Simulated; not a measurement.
# SnNdNi, r2SCANh: a self-consistent calculation at fixed positions

Program: an electronic-structure code (development build), plane waves with its own PAW datasets. The cell is a known structure type with other elements put in, at an estimated volume. It was generated, and needn't be a real material.

## Input

Lengths are in Å, energies in eV and positions fractional. Keys for the starting density, mixing and convergence are left out.

```yaml
crystal:
  lattice:
    - [0.0, 3.313106, 3.313106]
    - [3.313106, 0.0, 3.313106]
    - [3.313106, 3.313106, 0.0]
  atoms:
    - { symbol: Sn, position: [0.0, 0.0, 0.0] }
    - { symbol: Nd, position: [0.5, 0.5, 0.5] }
    - { symbol: Ni, position: [0.25, 0.25, 0.25] }
kpoints:
  mp_grid: { grid: [3, 3, 3], shift: [0, 0, 0] }
magnetization:
  spin_polarized: false
scf:
  occupations: { method: fermi_dirac, width: 0.0522 }
hamiltonian:
  pseudopotentials: { kind: paw }
  xc: r2scanh
basis:
  ecutwfc: 500
```

## Result

The hybrid ran on the mesh above. Its free energy and density were then corrected to a 5×5×5 mesh, by adding the change that an r2SCAN run showed between the two meshes.

- Free energy: -19225.0719 eV per cell, -6408.3573 eV per atom (its zero depends on the PAW datasets)
- Valence electrons: 46
- Spin: not polarised

Electrons near each atom are the smooth valence density's integral over a sphere (radii in Å: Sn 1.40, Nd 1.40, Ni 1.38). The spheres may overlap, only waves up to 11 Å⁻¹ are summed, and the values aren't ionic charges.

| Atom | Electrons |
|---|---|
| Sn 1 | 12.26 |
| Nd 2 | 11.45 |
| Ni 3 | 17.61 |

Long-wave Fourier components of the smooth valence density, as the integral over the cell of the density times exp(-iG·r), in electrons:

| h k l | d, Å | Re | Im |
|---|---|---|---|
| 0 0 1 | 3.826 | 1.41 | -15.1 |
| 0 1 0 | 3.826 | 1.43 | -15.1 |
| 1 0 0 | 3.826 | 1.41 | -15.1 |
| 1 1 1 | 3.826 | 1.43 | 15.2 |
| 0 1 1 | 3.313 | 1.81 | -0.01 |
| 1 0 1 | 3.313 | 1.83 | -0.02 |
| 1 1 0 | 3.313 | 1.81 | -0.01 |
| 0 1 -1 | 2.343 | 22.6 | -0.03 |
| 1 0 -1 | 2.343 | 22.5 | 0.00 |
| 1 1 2 | 2.343 | 22.5 | -0.01 |
| 1 2 1 | 2.343 | 22.6 | -0.01 |
| 1 -1 0 | 2.343 | 22.6 | 0.03 |
| 2 1 1 | 2.343 | 22.5 | -0.01 |
| 0 1 2 | 1.998 | 2.04 | 10.4 |

This state isn't known to be the ground state. Spin polarisation was switched off, and a magnetic state may lie much lower.
